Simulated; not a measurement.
# C6Ru4S4, PBE: a self-consistent calculation at fixed positions

Program: an electronic-structure code (development build), plane waves with its own PAW datasets. The cell is disordered. It was generated, and needn't be a real material.

## Input

Lengths are in Å, energies in eV and positions fractional. Keys for the starting density, mixing and convergence are left out.

```yaml
crystal:
  lattice:
    - [5.223615, 0.055986, -1.033646]
    - [0.169483, 7.097335, -0.703723]
    - [3.8807, 0.232732, 6.203322]
  atoms:
    - { symbol: C, position: [0.825907, 0.586727, 0.205964] }
    - { symbol: C, position: [0.152319, 0.073272, 0.279405] }
    - { symbol: C, position: [0.912165, 0.984312, 0.877921] }
    - { symbol: C, position: [0.43052, 0.650671, 0.157182] }
    - { symbol: Ru, position: [0.628889, 0.706707, 0.750408] }
    - { symbol: Ru, position: [0.815167, 0.271313, 0.616176] }
    - { symbol: Ru, position: [0.22913, 0.819829, 0.524262] }
    - { symbol: Ru, position: [0.441306, 0.343306, 0.361279] }
    - { symbol: S, position: [0.967477, 0.267791, 0.048295] }
    - { symbol: S, position: [0.095323, 0.564775, 0.842349] }
    - { symbol: S, position: [0.445865, 0.083574, 0.942245] }
    - { symbol: S, position: [0.740766, 0.948829, 0.279726] }
    - { symbol: C, position: [0.25621, 0.162705, 0.698487] }
    - { symbol: C, position: [0.16367, 0.819779, 0.044569] }
kpoints:
  mp_grid: { grid: [4, 3, 3], shift: [0.5, 0.0, 0.5] }
magnetization:
  spin_polarized: false
scf:
  occupations: { method: fermi_dirac }
  lower_state_search: "off"
hamiltonian:
  pseudopotentials: { kind: paw }
  xc: pbe
basis:
  ecutwfc: 420
```

## Result

- Free energy: -28586.2343 eV per cell, -2041.8739 eV per atom (its zero depends on the PAW datasets)
- Energy extrapolated to zero smearing: -28585.8895 eV per cell
- Valence electrons: 112
- k-points at the start of the run: 18
- Spin: not polarised

Electrons near each atom are the smooth valence density's integral over a sphere (radii in Å: C 1.06, Ru 1.40, S 1.32). The spheres may overlap, only waves up to 11 Å⁻¹ are summed, and the values aren't ionic charges.

| Atom | Electrons |
|---|---|
| C 1 | 2.99 |
| C 2 | 3.07 |
| C 3 | 3.05 |
| C 4 | 3.02 |
| Ru 5 | 14.44 |
| Ru 6 | 14.43 |
| Ru 7 | 14.45 |
| Ru 8 | 14.43 |
| S 9 | 4.97 |
| S 10 | 4.94 |
| S 11 | 4.96 |
| S 12 | 4.91 |
| C 13 | 3.06 |
| C 14 | 3.07 |

Long-wave Fourier components of the smooth valence density, as its integral over the cell times exp(-iG·r), in electrons:

| h k l | d, Å | Re | Im |
|---|---|---|---|
| 0 1 0 | 7.110 | 1.32 | 0.36 |
| 0 0 1 | 6.828 | -15.6 | 9.57 |
| 0 1 -1 | 5.086 | 10.5 | 5.03 |
| 1 0 0 | 4.964 | -6.17 | -0.25 |
| 1 0 1 | 4.947 | -5.29 | 9.42 |
| 0 1 1 | 4.778 | -7.77 | 6.06 |
| 1 1 0 | 4.214 | 14.6 | -9.96 |
| 1 1 1 | 4.112 | -0.56 | -2.82 |
| 1 -1 1 | 4.012 | -2.54 | -0.17 |
| 1 -1 0 | 3.940 | -0.83 | -3.50 |
| 0 2 0 | 3.555 | -26.2 | 6.72 |
| 1 0 -1 | 3.467 | 15.5 | -0.17 |
| 1 0 2 | 3.450 | 18.9 | -30.1 |
| 0 0 2 | 3.414 | -5.59 | -2.06 |

This state isn't known to be the ground state.
